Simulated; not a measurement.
# Dy4In2Si4, PBE: a self-consistent calculation at fixed positions

Program: an electronic-structure code (development build), plane waves with its own PAW datasets. The cell is a known structure type with other elements put in, then strained and with its atoms displaced. It was generated, and needn't be a real material.

## Input

Lengths are in Å, energies in eV and positions fractional. Keys for the starting density, mixing and convergence are left out.

```yaml
crystal:
  lattice:
    - [7.286946, 0.010763, 0.090029]
    - [0.010763, 7.407058, -0.116365]
    - [0.051448, -0.066498, 4.133208]
  atoms:
    - { symbol: Dy, position: [0.182356, 0.673165, 0.493596] }
    - { symbol: Dy, position: [0.325591, 0.181933, 0.499933] }
    - { symbol: Dy, position: [0.820105, 0.321685, 0.505173] }
    - { symbol: Dy, position: [0.675103, 0.817435, 0.497874] }
    - { symbol: In, position: [0.002879, 0.004496, 0.995396] }
    - { symbol: In, position: [0.501971, 0.503828, 0.001416] }
    - { symbol: Si, position: [0.373057, 0.878166, 0.000766] }
    - { symbol: Si, position: [0.125983, 0.376754, 0.001772] }
    - { symbol: Si, position: [0.625498, 0.11896, 0.007211] }
    - { symbol: Si, position: [0.885559, 0.622698, 0.010961] }
kpoints:
  mp_grid: { grid: [3, 3, 4], shift: [0.5, 0.0, 0.5] }
magnetization:
  spin_polarized: false
scf:
  occupations: { method: fermi_dirac }
  lower_state_search: "off"
hamiltonian:
  pseudopotentials: { kind: paw }
  xc: pbe
basis:
  ecutwfc: 420
```

## Result

- Free energy: -56152.3524 eV per cell, -5615.2352 eV per atom (its zero depends on the PAW datasets)
- Energy extrapolated to zero smearing: -56150.8110 eV per cell
- Valence electrons: 122
- k-points at the start of the run: 18
- Spin: not polarised

Electrons near each atom are the smooth valence density's integral over a sphere (radii in Å: Dy 1.40, In 1.40, Si 1.40). The spheres may overlap, only waves up to 11 Å⁻¹ are summed, and the values aren't ionic charges.

| Atom | Electrons |
|---|---|
| Dy 1 | 17.94 |
| Dy 2 | 17.93 |
| Dy 3 | 17.92 |
| Dy 4 | 17.92 |
| In 5 | 11.47 |
| In 6 | 11.48 |
| Si 7 | 3.32 |
| Si 8 | 3.34 |
| Si 9 | 3.31 |
| Si 10 | 3.32 |

Long-wave Fourier components of the smooth valence density, as its integral over the cell times exp(-iG·r), in electrons:

| h k l | d, Å | Re | Im |
|---|---|---|---|
| 0 1 0 | 7.404 | -1.27 | -0.25 |
| 1 0 0 | 7.285 | -1.14 | -0.35 |
| 1 1 0 | 5.202 | 3.02 | -0.50 |
| 1 -1 0 | 5.184 | 2.94 | 0.97 |
| 0 0 1 | 4.131 | -33.9 | -0.42 |
| 0 2 0 | 3.702 | -18.2 | -1.57 |
| 0 1 -1 | 3.657 | -0.07 | -0.19 |
| 2 0 0 | 3.643 | -17.6 | -0.20 |
| 1 0 1 | 3.632 | 0.46 | 0.25 |
| 0 1 1 | 3.559 | 2.19 | 0.52 |
| 1 0 -1 | 3.555 | 1.75 | -0.42 |
| 1 2 0 | 3.305 | -32.4 | -0.81 |
| 1 -2 0 | 3.296 | 34.9 | -0.55 |
| 1 -1 1 | 3.295 | 23.7 | -0.14 |

This state isn't known to be the ground state.
